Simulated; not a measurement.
# SH2, a composed functional: a self-consistent calculation at fixed positions

Program: an electronic-structure code (development build), plane waves with its own PAW datasets. The system is an isolated atom, molecule or cluster in a periodic box.

## Input

Lengths are in Å, energies in eV and positions fractional. Keys for the starting density, mixing and convergence are left out.

```yaml
crystal:
  lattice:
    - [12.881797, 0.0, 0.0]
    - [0.0, 13.84921, 0.0]
    - [0.0, 0.0, 12.916339]
  atoms:
    - { symbol: S, position: [0.536039337, 0.50538847, 0.537280085] }
    - { symbol: H, position: [0.463960663, 0.431551473, 0.512945161] }
    - { symbol: H, position: [0.504890872, 0.568448527, 0.462719915] }
kpoints:
  mp_grid: { grid: [1, 1, 1], shift: [0.0, 0.0, 0.0] }
magnetization:
  spin_polarized: false
scf:
  occupations: { method: fermi_dirac }
  lower_state_search: "off"
hamiltonian:
  pseudopotentials: { kind: paw }
  xc: { exchange: { rpbe: 0.66, slater: 0.34 }, correlation: pbe }
basis:
  ecutwfc: 420
```

## Result

- Free energy: -918.9998 eV per cell, -306.3333 eV per atom (its zero depends on the PAW datasets)
- Energy extrapolated to zero smearing: -918.9998 eV per cell
- Valence electrons: 8
- k-points at the start of the run: 1
- Spin: not polarised

Electrons near each atom are the smooth valence density's integral over a sphere (radii in Å: S 1.32, H 0.66). The spheres may overlap, only waves up to 11 Å⁻¹ are summed, and the values aren't ionic charges.

| Atom | Electrons |
|---|---|
| S 1 | 5.53 |
| H 2 | 0.68 |
| H 3 | 0.73 |

Long-wave Fourier components of the smooth valence density, as its integral over the cell times exp(-iG·r), in electrons:

| h k l | d, Å | Re | Im |
|---|---|---|---|
| 0 1 0 | 13.849 | -7.57 | 0.20 |
| 0 0 1 | 12.916 | -7.47 | 1.24 |
| 1 0 0 | 12.882 | -7.48 | 1.16 |
| 0 1 1 | 9.446 | 7.09 | -1.37 |
| 0 1 -1 | 9.446 | 7.03 | 1.03 |
| 1 1 0 | 9.432 | 6.97 | -1.32 |
| 1 -1 0 | 9.432 | 7.17 | -0.92 |
| 1 0 1 | 9.121 | 6.75 | -2.22 |
| 1 0 -1 | 9.121 | 7.22 | 0.08 |
| 1 1 1 | 7.617 | -6.31 | 2.31 |
| 1 1 -1 | 7.617 | -6.71 | 0.11 |
| 1 -1 1 | 7.617 | -6.44 | 1.99 |
| 1 -1 -1 | 7.617 | -6.95 | -0.26 |
| 0 2 0 | 6.925 | 6.39 | -0.36 |

This state isn't known to be the ground state.
